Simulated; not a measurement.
# Sm2Te2, PBE: a self-consistent calculation at fixed positions

Program: an electronic-structure code (development build), plane waves with its own PAW datasets. The cell matches entry 9008722 of the Crystallography Open Database, at 1.018 times its volume per atom.

## Input

Lengths are in Å, energies in eV and positions fractional. Keys for the starting density, mixing and convergence are left out.

```yaml
crystal:
  lattice:
    - [3.31637136, 3.31637136, 6.63274273]
    - [6.63274273, 3.31637136, 3.31637136]
    - [3.31637136, 6.63274273, 3.31637136]
  atoms:
    - { symbol: Sm, position: [0.0, 0.0, 0.0], spin: 5.0 }
    - { symbol: Sm, position: [0.5, 0.5, 0.5], spin: 5.0 }
    - { symbol: Te, position: [0.25, 0.25, 0.25] }
    - { symbol: Te, position: [0.75, 0.75, 0.75] }
kpoints:
  mp_grid: { grid: [5, 5, 5], shift: [0.0, 0.0, 0.0] }
magnetization:
  spin_polarized: true
scf:
  occupations: { method: fermi_dirac, width: 0.0104 }
hamiltonian:
  pseudopotentials: { kind: paw }
  xc: pbe
basis:
  ecutwfc: 420
```

## Result

- Free energy: -30455.4853 eV per cell, -7613.8713 eV per atom (its zero depends on the PAW datasets)
- Energy extrapolated to zero smearing: -30455.4837 eV per cell
- Valence electrons: 64
- k-points at the start of the run: 19
- Spin: collinear
- Total spin moment of the cell: about 11.9 μB

Electrons near each atom are the smooth valence density's integral over a sphere (radii in Å: Sm 1.40, Te 1.40). The spheres may overlap, only waves up to 11 Å⁻¹ are summed, and the values aren't ionic charges. The spin moments are the program's own, from other spheres that don't overlap.

| Atom | Electrons | Spin moment, μB |
|---|---|---|
| Sm 1 | 13.70 | 5.80 |
| Sm 2 | 13.70 | 5.80 |
| Te 3 | 14.20 | -0.06 |
| Te 4 | 14.20 | -0.06 |

Long-wave Fourier components of the smooth valence density, as its integral over the cell times exp(-iG·r), in electrons:

| h k l | d, Å | Re | Im |
|---|---|---|---|
| 0 1 1 | 3.829 | -1.44 | 0.00 |
| 1 0 1 | 3.829 | -1.44 | 0.00 |
| 1 1 0 | 3.829 | -1.44 | 0.00 |
| 2 2 2 | 3.829 | -1.44 | 0.00 |
| 1 1 2 | 3.316 | 39.6 | 0.00 |
| 2 1 1 | 3.316 | 39.6 | 0.00 |
| 1 2 1 | 3.316 | 39.6 | 0.00 |
| 0 1 -1 | 2.345 | 27.9 | 0.00 |
| 1 0 -1 | 2.345 | 27.9 | 0.00 |
| 1 -1 0 | 2.345 | 27.9 | 0.00 |
| 3 2 3 | 2.345 | 27.9 | 0.00 |
| 2 3 3 | 2.345 | 27.9 | 0.00 |
| 3 3 2 | 2.345 | 27.9 | 0.00 |
| 0 0 2 | 2.000 | -1.26 | 0.00 |

This state isn't known to be the ground state. An open f shell has many self-consistent states, and a run often ends in a higher one.
